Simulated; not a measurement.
# CdNi3N, PBE: a self-consistent calculation at fixed positions

Program: an electronic-structure code (development build), plane waves with its own PAW datasets. The cell matches entry 1563188 of the Crystallography Open Database, at 1.018 times its volume per atom.

## Input

Lengths are in Å, energies in eV and positions fractional. Keys for the starting density, mixing and convergence are left out.

```yaml
crystal:
  lattice:
    - [3.871193, 0.0, 0.0]
    - [0.0, 3.871193, 0.0]
    - [0.0, 0.0, 3.871193]
  atoms:
    - { symbol: Cd, position: [0.0, 0.0, 0.0] }
    - { symbol: Ni, position: [0.0, 0.5, 0.5] }
    - { symbol: Ni, position: [0.5, 0.0, 0.5] }
    - { symbol: Ni, position: [0.5, 0.5, 0.0] }
    - { symbol: "N", position: [0.5, 0.5, 0.5] }
kpoints:
  mp_grid: { grid: [5, 5, 5], shift: [0.5, 0.5, 0.5] }
magnetization:
  spin_polarized: false
scf:
  occupations: { method: fermi_dirac }
  lower_state_search: "off"
hamiltonian:
  pseudopotentials: { kind: paw }
  xc: pbe
basis:
  ecutwfc: 420
```

## Result

- Free energy: -26157.9681 eV per cell, -5231.5936 eV per atom (its zero depends on the PAW datasets)
- Energy extrapolated to zero smearing: -26157.9048 eV per cell
- Valence electrons: 79
- k-points at the start of the run: 10
- Spin: not polarised

Electrons near each atom are the smooth valence density's integral over a sphere (radii in Å: Cd 1.40, Ni 1.38, N 1.02). The spheres may overlap, only waves up to 11 Å⁻¹ are summed, and the values aren't ionic charges.

| Atom | Electrons |
|---|---|
| Cd 1 | 18.97 |
| Ni 2 | 18.04 |
| Ni 3 | 18.04 |
| Ni 4 | 18.04 |
| N 5 | 5.00 |

Long-wave Fourier components of the smooth valence density, as its integral over the cell times exp(-iG·r), in electrons:

| h k l | d, Å | Re | Im |
|---|---|---|---|
| 0 0 1 | 3.871 | -3.40 | 0.00 |
| 0 1 0 | 3.871 | -3.40 | 0.00 |
| 1 0 0 | 3.871 | -3.40 | 0.00 |
| 0 1 1 | 2.737 | 2.60 | 0.00 |
| 0 1 -1 | 2.737 | 2.60 | 0.00 |
| 1 0 1 | 2.737 | 2.60 | 0.00 |
| 1 0 -1 | 2.737 | 2.60 | 0.00 |
| 1 1 0 | 2.737 | 2.60 | 0.00 |
| 1 -1 0 | 2.737 | 2.60 | 0.00 |
| 1 1 1 | 2.235 | 42.3 | 0.00 |
| 1 1 -1 | 2.235 | 42.3 | 0.00 |
| 1 -1 1 | 2.235 | 42.3 | 0.00 |
| 1 -1 -1 | 2.235 | 42.3 | 0.00 |
| 0 0 2 | 1.936 | 41.4 | 0.00 |

This state isn't known to be the ground state.
